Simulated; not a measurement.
# Li12Cl11, r2SCAN: a self-consistent calculation at fixed positions

Program: an electronic-structure code (development build), plane waves with its own PAW datasets. The cell is a crystal's, with a point defect. It was generated, and needn't be a real material.

## Input

Lengths are in Å, energies in eV and positions fractional. Keys for the starting density, mixing and convergence are left out.

```yaml
crystal:
  lattice:
    - [0.0, 5.17395272, 5.17395272]
    - [5.17395272, 0.0, 5.17395272]
    - [7.76092908, 7.76092908, 0.0]
  atoms:
    - { symbol: Li, position: [0.0, 0.0, 0.0] }
    - { symbol: Li, position: [0.0, 0.0, 0.333333333] }
    - { symbol: Li, position: [0.0, 0.0, 0.666666667], spin: 0.1667 }
    - { symbol: Li, position: [0.0, 0.5, 0.0], spin: 0.1667 }
    - { symbol: Li, position: [0.0, 0.5, 0.333333333] }
    - { symbol: Li, position: [0.0, 0.5, 0.666666667], spin: 0.1667 }
    - { symbol: Li, position: [0.5, 0.0, 0.0], spin: 0.1667 }
    - { symbol: Li, position: [0.5, 0.0, 0.333333333] }
    - { symbol: Li, position: [0.5, 0.0, 0.666666667], spin: 0.1667 }
    - { symbol: Li, position: [0.5, 0.5, 0.0], spin: 0.1667 }
    - { symbol: Li, position: [0.5, 0.5, 0.333333333] }
    - { symbol: Li, position: [0.5, 0.5, 0.666666667] }
    - { symbol: Cl, position: [0.25, 0.25, 0.166666667] }
    - { symbol: Cl, position: [0.25, 0.25, 0.5] }
    - { symbol: Cl, position: [0.25, 0.25, 0.833333333] }
    - { symbol: Cl, position: [0.25, 0.75, 0.166666667] }
    - { symbol: Cl, position: [0.25, 0.75, 0.5] }
    - { symbol: Cl, position: [0.25, 0.75, 0.833333333] }
    - { symbol: Cl, position: [0.75, 0.25, 0.166666667] }
    - { symbol: Cl, position: [0.75, 0.25, 0.5] }
    - { symbol: Cl, position: [0.75, 0.25, 0.833333333] }
    - { symbol: Cl, position: [0.75, 0.75, 0.166666667] }
    - { symbol: Cl, position: [0.75, 0.75, 0.5] }
kpoints:
  mp_grid: { grid: [3, 3, 2], shift: [0.5, 0.5, 0.0] }
magnetization:
  spin_polarized: true
scf:
  occupations: { method: fermi_dirac }
hamiltonian:
  pseudopotentials: { kind: paw }
  xc: r2scan
basis:
  ecutwfc: 500
```

## Result

- Free energy: -14424.8858 eV per cell, -627.1689 eV per atom (its zero depends on the PAW datasets)
- Energy extrapolated to zero smearing: -14424.8826 eV per cell
- Valence electrons: 113
- k-points at the start of the run: 8
- Spin: collinear
- Total spin moment of the cell: about -1.0 μB

Electrons near each atom are the smooth valence density's integral over a sphere (radii in Å: Li 1.40, Cl 1.28). The spheres may overlap, only waves up to 11 Å⁻¹ are summed, and the values aren't ionic charges. The spin moments are the program's own, from other spheres that don't overlap.

| Atom | Electrons | Spin moment, μB |
|---|---|---|
| Li 1 | 2.59 | 0.00 |
| Li 2 | 2.59 | 0.00 |
| Li 3 | 2.53 | -0.02 |
| Li 4 | 2.53 | -0.02 |
| Li 5 | 2.59 | 0.00 |
| Li 6 | 2.53 | -0.02 |
| Li 7 | 2.53 | -0.02 |
| Li 8 | 2.59 | 0.00 |
| Li 9 | 2.53 | -0.02 |
| Li 10 | 2.53 | -0.02 |
| Li 11 | 2.59 | 0.00 |
| Li 12 | 2.59 | 0.00 |
| Cl 13 | 6.28 | 0.00 |
| Cl 14 | 6.28 | 0.00 |
| Cl 15 | 6.27 | -0.02 |
| Cl 16 | 6.28 | -0.01 |
| Cl 17 | 6.28 | -0.01 |
| Cl 18 | 6.27 | -0.02 |
| Cl 19 | 6.28 | -0.01 |
| Cl 20 | 6.28 | -0.01 |
| Cl 21 | 6.27 | -0.02 |
| Cl 22 | 6.28 | -0.01 |
| Cl 23 | 6.28 | -0.01 |

Long-wave Fourier components of the smooth valence density, as its integral over the cell times exp(-iG·r), in electrons:

| h k l | d, Å | Re | Im |
|---|---|---|---|
| 0 0 1 | 8.961 | -3.23 | -5.60 |
| 1 1 1 | 6.337 | 2.99 | 5.18 |
| 0 1 0 | 5.974 | 0.00 | -5.86 |
| 0 1 1 | 5.974 | 5.07 | -2.93 |
| 1 0 0 | 5.974 | 0.00 | -5.86 |
| 1 0 1 | 5.974 | 5.07 | -2.93 |
| 1 1 0 | 5.174 | 5.52 | 0.00 |
| 1 1 2 | 5.174 | -2.76 | 4.78 |
| 0 0 2 | 4.481 | 2.56 | -4.43 |
| 0 1 2 | 4.347 | 4.34 | 2.51 |
| 1 0 -1 | 4.347 | -4.34 | -2.50 |
| 0 1 -1 | 4.347 | -4.34 | -2.50 |
| 1 0 2 | 4.347 | 4.34 | 2.51 |
| 1 1 3 | 3.659 | -4.36 | 0.00 |

This state isn't known to be the ground state.
